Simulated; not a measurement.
# Cl8Li2Au2, a composed functional: a self-consistent calculation at fixed positions

Program: an electronic-structure code (development build), plane waves with its own PAW datasets. The cell is a known structure type with other elements put in, at an estimated volume. It was generated, and needn't be a real material.

## Input

Lengths are in Å, energies in eV and positions fractional. Keys for the starting density, mixing and convergence are left out.

```yaml
crystal:
  lattice:
    - [0.0, 6.608532, 0.0]
    - [6.841486, -3.304266, 0.0]
    - [2.876489, 0.0, -5.976896]
  atoms:
    - { symbol: Cl, position: [0.193, 0.216, 0.826] }
    - { symbol: Cl, position: [0.977, 0.784, 0.674] }
    - { symbol: Cl, position: [0.807, 0.784, 0.174] }
    - { symbol: Cl, position: [0.023, 0.216, 0.326] }
    - { symbol: Li, position: [0.0, 0.0, 0.75] }
    - { symbol: Li, position: [0.0, 0.0, 0.25] }
    - { symbol: Cl, position: [0.448, 0.784, 0.542] }
    - { symbol: Cl, position: [0.664, 0.216, 0.958] }
    - { symbol: Cl, position: [0.552, 0.216, 0.458] }
    - { symbol: Cl, position: [0.336, 0.784, 0.042] }
    - { symbol: Au, position: [0.5, 0.5, 0.5] }
    - { symbol: Au, position: [0.0, 0.5, 0.0] }
kpoints:
  mp_grid: { grid: [3, 3, 3], shift: [0.0, 0.0, 0.0] }
magnetization:
  spin_polarized: false
scf:
  occupations: { method: fermi_dirac, width: 0.0136 }
  lower_state_search: "off"
hamiltonian:
  pseudopotentials: { kind: paw }
  xc: { exchange: slater, correlation: vwn5 }
basis:
  ecutwfc: 420
```

## Result

- Free energy: -34493.6791 eV per cell, -2874.4733 eV per atom (its zero depends on the PAW datasets)
- Energy extrapolated to zero smearing: -34493.6779 eV per cell
- Valence electrons: 100
- k-points at the start of the run: 10
- Spin: not polarised

Electrons near each atom are the smooth valence density's integral over a sphere (radii in Å: Cl 1.28, Li 1.40, Au 1.40). The spheres may overlap, only waves up to 11 Å⁻¹ are summed, and the values aren't ionic charges.

| Atom | Electrons |
|---|---|
| Cl 1 | 6.25 |
| Cl 2 | 6.25 |
| Cl 3 | 6.25 |
| Cl 4 | 6.25 |
| Li 5 | 4.34 |
| Li 6 | 4.34 |
| Cl 7 | 6.07 |
| Cl 8 | 6.07 |
| Cl 9 | 6.07 |
| Cl 10 | 6.07 |
| Au 11 | 17.67 |
| Au 12 | 17.67 |

Long-wave Fourier components of the smooth valence density, as its integral over the cell times exp(-iG·r), in electrons:

| h k l | d, Å | Re | Im |
|---|---|---|---|
| 0 1 0 | 6.165 | -18.2 | 0.00 |
| 1 0 0 | 5.825 | 3.40 | 0.00 |
| 1 -1 0 | 5.825 | 3.40 | 0.00 |
| 1 0 1 | 4.678 | 37.5 | 0.00 |
| 1 -1 -1 | 4.678 | -37.5 | 0.00 |
| 1 0 -1 | 3.800 | 23.4 | 0.00 |
| 1 -1 1 | 3.800 | -23.4 | 0.00 |
| 1 1 1 | 3.657 | -27.8 | 0.00 |
| 1 -2 -1 | 3.657 | 27.8 | 0.00 |
| 1 1 0 | 3.490 | 4.68 | 0.00 |
| 1 -2 0 | 3.490 | 4.68 | 0.00 |
| 0 1 2 | 3.311 | -7.94 | 0.00 |
| 2 -1 0 | 3.304 | -1.67 | 0.00 |
| 0 2 0 | 3.082 | 1.13 | 0.00 |

This state isn't known to be the ground state.
